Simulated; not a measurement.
# Pd3Tl3Ce3, PBE: a self-consistent calculation at fixed positions

Program: an electronic-structure code (development build), plane waves with its own PAW datasets. The cell is strained, with displaced atoms. It was generated, and needn't be a real material.

## Input

Lengths are in Å, energies in eV and positions fractional. Keys for the starting density, mixing and convergence are left out.

```yaml
crystal:
  lattice:
    - [7.889226, 0.008238, -0.011721]
    - [-3.937479, 6.812387, 0.015007]
    - [-0.005925, 0.005339, 3.980973]
  atoms:
    - { symbol: Pd, position: [0.020436, 0.991943, 0.567754] }
    - { symbol: Tl, position: [0.245313, 0.043613, 0.952037] }
    - { symbol: Tl, position: [0.730873, 0.76908, 0.992688] }
    - { symbol: Tl, position: [0.004914, 0.294075, 0.040326] }
    - { symbol: Pd, position: [0.317239, 0.593298, 0.939503] }
    - { symbol: Pd, position: [0.671402, 0.349582, 0.063389] }
    - { symbol: Ce, position: [0.542958, 0.996943, 0.548954] }
    - { symbol: Ce, position: [0.35804, 0.37786, 0.407704] }
    - { symbol: Ce, position: [0.01929, 0.603256, 0.48758] }
kpoints:
  mp_grid: { grid: [3, 3, 5], shift: [0.0, 0.0, 0.0] }
magnetization:
  spin_polarized: false
scf:
  occupations: { method: gaussian, width: 0.1176 }
  lower_state_search: "off"
hamiltonian:
  pseudopotentials: { kind: paw }
  xc: pbe
basis:
  ecutwfc: 420
```

## Result

- Free energy: -74978.4828 eV per cell, -8330.9425 eV per atom (its zero depends on the PAW datasets)
- Energy extrapolated to zero smearing: -74978.4145 eV per cell
- Valence electrons: 129
- k-points at the start of the run: 23
- Spin: not polarised

Electrons near each atom are the smooth valence density's integral over a sphere (radii in Å: Pd 1.40, Tl 1.40, Ce 1.40). The spheres may overlap, only waves up to 11 Å⁻¹ are summed, and the values aren't ionic charges.

| Atom | Electrons |
|---|---|
| Pd 1 | 17.64 |
| Tl 2 | 11.80 |
| Tl 3 | 11.37 |
| Tl 4 | 11.58 |
| Pd 5 | 17.56 |
| Pd 6 | 17.26 |
| Ce 7 | 9.28 |
| Ce 8 | 9.53 |
| Ce 9 | 9.34 |

Long-wave Fourier components of the smooth valence density, as its integral over the cell times exp(-iG·r), in electrons:

| h k l | d, Å | Re | Im |
|---|---|---|---|
| 1 0 0 | 6.835 | 6.25 | -9.22 |
| 1 -1 0 | 6.822 | 9.93 | 0.44 |
| 0 1 0 | 6.816 | -2.80 | -6.85 |
| 0 0 1 | 3.981 | 20.4 | 4.11 |
| 2 -1 0 | 3.945 | 23.3 | -4.91 |
| 1 1 0 | 3.941 | 14.0 | 0.34 |
| 1 -2 0 | 3.934 | 27.9 | -18.9 |
| 1 -1 -1 | 3.444 | -0.84 | 2.12 |
| 1 0 -1 | 3.442 | -21.2 | 0.46 |
| 0 1 1 | 3.442 | -30.5 | 6.08 |
| 1 0 1 | 3.438 | -4.32 | 7.64 |
| 0 1 -1 | 3.434 | -9.40 | -16.8 |
| 1 -1 1 | 3.433 | -9.83 | 9.83 |
| 2 0 0 | 3.417 | -1.96 | -5.91 |

This state isn't known to be the ground state.
